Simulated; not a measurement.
# Si2Au2Pr, RPBE: a self-consistent calculation at fixed positions

Program: an electronic-structure code (development build), plane waves with its own PAW datasets. The cell is a known structure type with other elements put in, at an estimated volume. It was generated, and needn't be a real material.

## Input

Lengths are in Å, energies in eV and positions fractional. Keys for the starting density, mixing and convergence are left out.

```yaml
crystal:
  lattice:
    - [0.0, 4.138166, 0.0]
    - [4.138166, 0.0, 0.0]
    - [2.069083, 2.069083, -5.337945]
  atoms:
    - { symbol: Si, position: [0.375, 0.375, 0.25] }
    - { symbol: Si, position: [0.625, 0.625, 0.75] }
    - { symbol: Au, position: [0.75, 0.25, 0.5] }
    - { symbol: Au, position: [0.25, 0.75, 0.5] }
    - { symbol: Pr, position: [0.0, 0.0, 0.0] }
kpoints:
  mp_grid: { grid: [5, 5, 4], shift: [0.0, 0.0, 0.0] }
magnetization:
  spin_polarized: false
scf:
  occupations: { method: fermi_dirac }
  lower_state_search: "off"
hamiltonian:
  pseudopotentials: { kind: paw }
  xc: rpbe
basis:
  ecutwfc: 420
```

## Result

- Free energy: -34550.9369 eV per cell, -6910.1874 eV per atom (its zero depends on the PAW datasets)
- Energy extrapolated to zero smearing: -34550.7087 eV per cell
- Valence electrons: 59
- k-points at the start of the run: 33
- Spin: not polarised

Electrons near each atom are the smooth valence density's integral over a sphere (radii in Å: Si 1.40, Au 1.40, Pr 1.40). The spheres may overlap, only waves up to 11 Å⁻¹ are summed, and the values aren't ionic charges.

| Atom | Electrons |
|---|---|
| Si 1 | 3.69 |
| Si 2 | 3.69 |
| Au 3 | 18.20 |
| Au 4 | 18.20 |
| Pr 5 | 10.42 |

Long-wave Fourier components of the smooth valence density, as its integral over the cell times exp(-iG·r), in electrons:

| h k l | d, Å | Re | Im |
|---|---|---|---|
| 0 0 1 | 5.338 | -22.5 | 0.00 |
| 0 1 0 | 3.858 | 4.90 | 0.00 |
| 0 1 1 | 3.858 | 4.90 | 0.00 |
| 1 0 0 | 3.858 | 4.90 | 0.00 |
| 1 0 1 | 3.858 | 4.90 | 0.00 |
| 1 1 1 | 2.926 | -15.6 | 0.00 |
| 1 -1 0 | 2.926 | -15.6 | 0.00 |
| 0 1 2 | 2.698 | 5.75 | 0.00 |
| 0 1 -1 | 2.698 | 5.75 | 0.00 |
| 1 0 2 | 2.698 | 5.75 | 0.00 |
| 1 0 -1 | 2.698 | 5.75 | 0.00 |
| 0 0 2 | 2.669 | 24.0 | 0.00 |
| 1 1 0 | 2.566 | 24.3 | 0.00 |
| 1 1 2 | 2.566 | 24.3 | 0.00 |

This state isn't known to be the ground state.
